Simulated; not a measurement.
# S2TaRb, a composed functional: a self-consistent calculation at fixed positions

Program: an electronic-structure code (development build), plane waves with its own PAW datasets. The cell is a known structure type with other elements put in, then strained and with its atoms displaced. It was generated, and needn't be a real material.

## Input

Lengths are in Å, energies in eV and positions fractional. Keys for the starting density, mixing and convergence are left out.

```yaml
crystal:
  lattice:
    - [2.019665, 3.491873, 0.019225]
    - [-2.016872, 3.490261, 0.00181]
    - [-1.986503, 1.184708, 7.25117]
  atoms:
    - { symbol: S, position: [0.234403, 0.525372, 0.706648] }
    - { symbol: S, position: [0.733323, 0.480752, 0.289369] }
    - { symbol: Ta, position: [0.507907, 0.968133, 0.526542] }
    - { symbol: Rb, position: [0.053974, 0.994148, 0.002698] }
kpoints:
  mp_grid: { grid: [5, 5, 3], shift: [0.5, 0.0, 0.5] }
magnetization:
  spin_polarized: false
scf:
  occupations: { method: fermi_dirac }
  lower_state_search: "off"
hamiltonian:
  pseudopotentials: { kind: paw }
  xc: { exchange: { b88: 0.52, rpw86: 0.48 }, correlation: lda }
basis:
  ecutwfc: 420
```

## Result

- Free energy: -15262.3799 eV per cell, -3815.5950 eV per atom (its zero depends on the PAW datasets)
- Energy extrapolated to zero smearing: -15262.3334 eV per cell
- Valence electrons: 34
- k-points at the start of the run: 38
- Spin: not polarised

Electrons near each atom are the smooth valence density's integral over a sphere (radii in Å: S 1.32, Ta 1.40, Rb 1.40). The spheres may overlap, only waves up to 11 Å⁻¹ are summed, and the values aren't ionic charges.

| Atom | Electrons |
|---|---|
| S 1 | 5.42 |
| S 2 | 5.31 |
| Ta 3 | 10.75 |
| Rb 4 | 7.54 |

Long-wave Fourier components of the smooth valence density, as its integral over the cell times exp(-iG·r), in electrons:

| h k l | d, Å | Re | Im |
|---|---|---|---|
| 0 0 1 | 7.256 | -6.21 | 1.66 |
| 0 0 2 | 3.628 | 6.29 | -2.87 |
| 1 0 0 | 3.457 | -2.89 | -1.25 |
| 0 1 1 | 3.447 | -1.79 | -0.15 |
| 1 1 0 | 3.444 | -1.77 | -2.53 |
| 0 1 0 | 3.330 | 5.57 | 1.76 |
| 1 1 1 | 3.330 | 5.50 | -2.21 |
| 1 0 -1 | 3.318 | 5.61 | -1.18 |
| 1 0 1 | 2.955 | 15.1 | -2.24 |
| 0 1 2 | 2.934 | 15.1 | -0.80 |
| 1 1 -1 | 2.930 | 14.6 | 1.17 |
| 1 1 2 | 2.732 | -0.59 | 0.03 |
| 0 1 -1 | 2.731 | 0.01 | -1.96 |
| 1 0 -2 | 2.712 | 0.15 | -2.53 |

This state isn't known to be the ground state.
